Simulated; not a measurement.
# YbGe2Al2Os, r2SCAN +U with spin-orbit coupling: a self-consistent calculation at fixed positions

Program: an electronic-structure code (development build), plane waves with its own PAW datasets. The cell is a crystal's, with a point defect. It was generated, and needn't be a real material.

## Input

Lengths are in Å, energies in eV and positions fractional. Keys for the starting density, mixing and convergence are left out.

```yaml
crystal:
  lattice:
    - [2.258031, 3.879485, -0.023954]
    - [-2.24077, 3.869519, -0.000846]
    - [-0.039012, -0.024173, 7.594764]
  atoms:
    - { symbol: Yb, position: [0.980469, 0.991604, 0.984757], spin: 1, spin_axis: [0.50303, 0.86425, -0.00534] }
    - { symbol: Ge, position: [0.366655, 0.335245, 0.70947] }
    - { symbol: Ge, position: [0.666139, 0.648633, 0.262705] }
    - { symbol: Al, position: [0.304767, 0.368969, 0.372335] }
    - { symbol: Al, position: [0.686845, 0.654013, 0.631405] }
    - { symbol: Os, position: [0.060301, 0.056114, 0.534443], spin: 2, spin_axis: [0.50303, 0.86425, -0.00534] }
kpoints:
  mp_grid: { grid: [5, 5, 3], shift: [0.0, 0.5, 0.0] }
magnetization:
  noncollinear: true
  spin_orbit: true
scf:
  occupations: { method: fermi_dirac }
hamiltonian:
  pseudopotentials: { kind: paw_fr }
  xc: r2scan
  hubbard:
    projectors: all-electron-ortho-atomic
    sites: [{ species: Os, l: d, u_eff: 2.16 }]
basis:
  ecutwfc: 500
```

## Result

- Free energy: -34833.6879 eV per cell, -5805.6146 eV per atom (its zero depends on the PAW datasets)
- Energy extrapolated to zero smearing: -34833.5949 eV per cell
- Valence electrons: 74
- k-points at the start of the run: 75
- Spin: spinor wavefunctions
- Total spin moment of the cell: about (0.3, 0.5, 0.0) μB

Electrons near each atom are the smooth valence density's integral over a sphere (radii in Å: Yb 1.40, Ge 1.40, Al 1.40, Os 1.40). The spheres may overlap, only waves up to 11 Å⁻¹ are summed, and the values aren't ionic charges. The spin moments are the program's own, under a smooth weight round each atom that overlaps its neighbours', so an atom can show some of a neighbour's spin and they needn't add up to the total.

| Atom | Electrons | Spin moment (x, y, z), μB |
|---|---|---|
| Yb 1 | 21.84 | 0.00, 0.00, 0.00 |
| Ge 2 | 13.06 | -0.01, -0.01, 0.00 |
| Ge 3 | 12.87 | -0.01, -0.01, 0.00 |
| Al 4 | 2.14 | 0.00, 0.01, 0.00 |
| Al 5 | 2.28 | 0.01, 0.02, 0.00 |
| Os 6 | 14.90 | 0.17, 0.30, 0.00 |

Eigenvalues of the Hubbard occupation matrices (spin and orbital together):

- Os 6 5d: 0.38 0.64 0.69 0.72 0.77 0.78 0.82 0.83 0.87 0.88

Long-wave Fourier components of the smooth valence density, as its integral over the cell times exp(-iG·r), in electrons:

| h k l | d, Å | Re | Im |
|---|---|---|---|
| 0 0 1 | 7.594 | 0.29 | 4.93 |
| 1 0 0 | 3.898 | 15.4 | -0.64 |
| 0 1 0 | 3.883 | 15.7 | -3.50 |
| 1 1 0 | 3.874 | 18.1 | -3.91 |
| 0 0 2 | 3.797 | 7.78 | -4.77 |
| 1 0 -1 | 3.485 | -5.59 | 5.04 |
| 0 1 1 | 3.465 | 27.4 | 11.0 |
| 1 1 -1 | 3.460 | 28.4 | 3.81 |
| 1 0 1 | 3.451 | 26.6 | 9.43 |
| 0 1 -1 | 3.449 | -6.39 | 1.13 |
| 1 1 1 | 3.442 | -5.56 | 12.6 |
| 1 0 -2 | 2.736 | 37.5 | -4.84 |
| 0 1 2 | 2.723 | 25.6 | -1.08 |
| 1 1 -2 | 2.721 | 24.1 | -2.81 |

This state isn't known to be the ground state.
